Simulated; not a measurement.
# Ru4Yb2Sn4, PBE: a self-consistent calculation at fixed positions

Program: an electronic-structure code (development build), plane waves with its own PAW datasets. The cell is a known structure type with other elements put in, at an estimated volume. It was generated, and needn't be a real material.

## Input

Lengths are in Å, energies in eV and positions fractional. Keys for the starting density, mixing and convergence are left out.

```yaml
crystal:
  lattice:
    - [4.41398089, 4.41398089, 0.0]
    - [6.62097085, 2.20698995, -5.05285055]
    - [2.20698995, 6.62097085, -5.05285055]
  atoms:
    - { symbol: Ru, position: [0.25, 0.0, 0.5] }
    - { symbol: Ru, position: [0.75, 0.5, 0.0] }
    - { symbol: Ru, position: [0.25, 0.5, 0.0] }
    - { symbol: Ru, position: [0.75, 0.0, 0.5] }
    - { symbol: Yb, position: [0.0, 0.0, 0.0] }
    - { symbol: Yb, position: [0.5, 0.5, 0.5] }
    - { symbol: Sn, position: [0.25, 0.125, 0.125] }
    - { symbol: Sn, position: [0.75, 0.625, 0.625] }
    - { symbol: Sn, position: [0.25, 0.375, 0.375] }
    - { symbol: Sn, position: [0.75, 0.875, 0.875] }
kpoints:
  mp_grid: { grid: [5, 4, 4], shift: [0.5, 0.5, 0.5] }
magnetization:
  spin_polarized: true
scf:
  occupations: { method: fermi_dirac }
hamiltonian:
  pseudopotentials: { kind: paw }
  xc: pbe
basis:
  ecutwfc: 420
```

## Result

- Free energy: -75202.2143 eV per cell, -7520.2214 eV per atom (its zero depends on the PAW datasets)
- Energy extrapolated to zero smearing: -75202.0199 eV per cell
- Valence electrons: 168
- k-points at the start of the run: 26
- Spin: collinear, with every site's spin moment under 0.01 μB

Electrons near each atom are the smooth valence density's integral over a sphere (radii in Å: Ru 1.40, Yb 1.40, Sn 1.40). The spheres may overlap, only waves up to 11 Å⁻¹ are summed, and the values aren't ionic charges.

| Atom | Electrons |
|---|---|
| Ru 1 | 15.31 |
| Ru 2 | 15.31 |
| Ru 3 | 15.31 |
| Ru 4 | 15.31 |
| Yb 5 | 21.97 |
| Yb 6 | 21.97 |
| Sn 7 | 12.82 |
| Sn 8 | 12.82 |
| Sn 9 | 12.82 |
| Sn 10 | 12.82 |

Long-wave Fourier components of the smooth valence density, as its integral over the cell times exp(-iG·r), in electrons:

| h k l | d, Å | Re | Im |
|---|---|---|---|
| 0 1 1 | 5.053 | -12.4 | 0.00 |
| 1 0 1 | 4.045 | 9.39 | 0.00 |
| 1 2 1 | 4.045 | 9.39 | 0.00 |
| 1 1 0 | 4.045 | 9.39 | 0.00 |
| 1 1 2 | 4.045 | 9.39 | 0.00 |
| 0 1 -1 | 3.121 | 27.2 | 0.00 |
| 2 2 2 | 3.121 | 27.2 | 0.00 |
| 1 -1 0 | 2.678 | 51.3 | 0.00 |
| 1 0 -1 | 2.678 | 51.3 | 0.00 |
| 1 2 3 | 2.678 | 51.3 | 0.00 |
| 1 3 2 | 2.678 | 51.3 | 0.00 |
| 0 2 0 | 2.655 | 64.5 | 0.00 |
| 0 0 2 | 2.655 | 64.5 | 0.00 |
| 2 1 1 | 2.655 | 64.6 | 0.00 |

This state isn't known to be the ground state.
